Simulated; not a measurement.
# In3Ni3Nd3, revPBE: a self-consistent calculation at fixed positions

Program: an electronic-structure code (development build), plane waves with its own PAW datasets. The cell is a known structure type with other elements put in, at an estimated volume. It was generated, and needn't be a real material.

## Input

Lengths are in Å, energies in eV and positions fractional. Keys for the starting density, mixing and convergence are left out.

```yaml
crystal:
  lattice:
    - [7.587685, 0.0, 0.0]
    - [-3.793842, 6.571128, 0.0]
    - [0.0, 0.0, 3.942143]
  atoms:
    - { symbol: In, position: [0.245, 0.0, 0.0] }
    - { symbol: In, position: [0.755, 0.755, 0.0] }
    - { symbol: In, position: [0.0, 0.245, 0.0] }
    - { symbol: Ni, position: [0.0, 0.0, 0.5] }
    - { symbol: Ni, position: [0.3333, 0.6667, 0.0] }
    - { symbol: Ni, position: [0.6667, 0.3333, 0.0] }
    - { symbol: Nd, position: [0.585, 0.0, 0.5] }
    - { symbol: Nd, position: [0.415, 0.415, 0.5] }
    - { symbol: Nd, position: [0.0, 0.585, 0.5] }
kpoints:
  mp_grid: { grid: [3, 3, 5], shift: [0.0, 0.0, 0.5] }
magnetization:
  spin_polarized: false
scf:
  occupations: { method: methfessel_paxton, width: 0.0274 }
  lower_state_search: "off"
hamiltonian:
  pseudopotentials: { kind: paw }
  xc: revpbe
basis:
  ecutwfc: 420
```

## Result

- Free energy: -56354.3254 eV per cell, -6261.5917 eV per atom (its zero depends on the PAW datasets)
- Energy extrapolated to zero smearing: -56354.3235 eV per cell
- Valence electrons: 135
- k-points at the start of the run: 12
- Spin: not polarised

Electrons near each atom are the smooth valence density's integral over a sphere (radii in Å: In 1.40, Ni 1.38, Nd 1.40). The spheres may overlap, only waves up to 11 Å⁻¹ are summed, and the values aren't ionic charges.

| Atom | Electrons |
|---|---|
| In 1 | 11.58 |
| In 2 | 11.58 |
| In 3 | 11.58 |
| Ni 4 | 17.59 |
| Ni 5 | 17.46 |
| Ni 6 | 17.46 |
| Nd 7 | 11.54 |
| Nd 8 | 11.54 |
| Nd 9 | 11.54 |

Long-wave Fourier components of the smooth valence density, as its integral over the cell times exp(-iG·r), in electrons:

| h k l | d, Å | Re | Im |
|---|---|---|---|
| 0 1 0 | 6.571 | 3.72 | 0.00 |
| 1 0 0 | 6.571 | 3.72 | 0.00 |
| 1 -1 0 | 6.571 | 3.70 | 0.00 |
| 0 0 1 | 3.942 | 17.0 | 0.00 |
| 1 1 0 | 3.794 | 26.1 | -1.62 |
| 1 -2 0 | 3.794 | 26.1 | -1.62 |
| 2 -1 0 | 3.794 | 26.1 | 1.62 |
| 0 1 1 | 3.381 | -14.6 | 0.00 |
| 0 1 -1 | 3.381 | -14.6 | 0.00 |
| 1 0 1 | 3.381 | -14.6 | 0.00 |
| 1 0 -1 | 3.381 | -14.6 | 0.00 |
| 1 -1 1 | 3.381 | -14.6 | 0.00 |
| 1 -1 -1 | 3.381 | -14.6 | 0.00 |
| 0 2 0 | 3.286 | 6.10 | 0.00 |

This state isn't known to be the ground state.
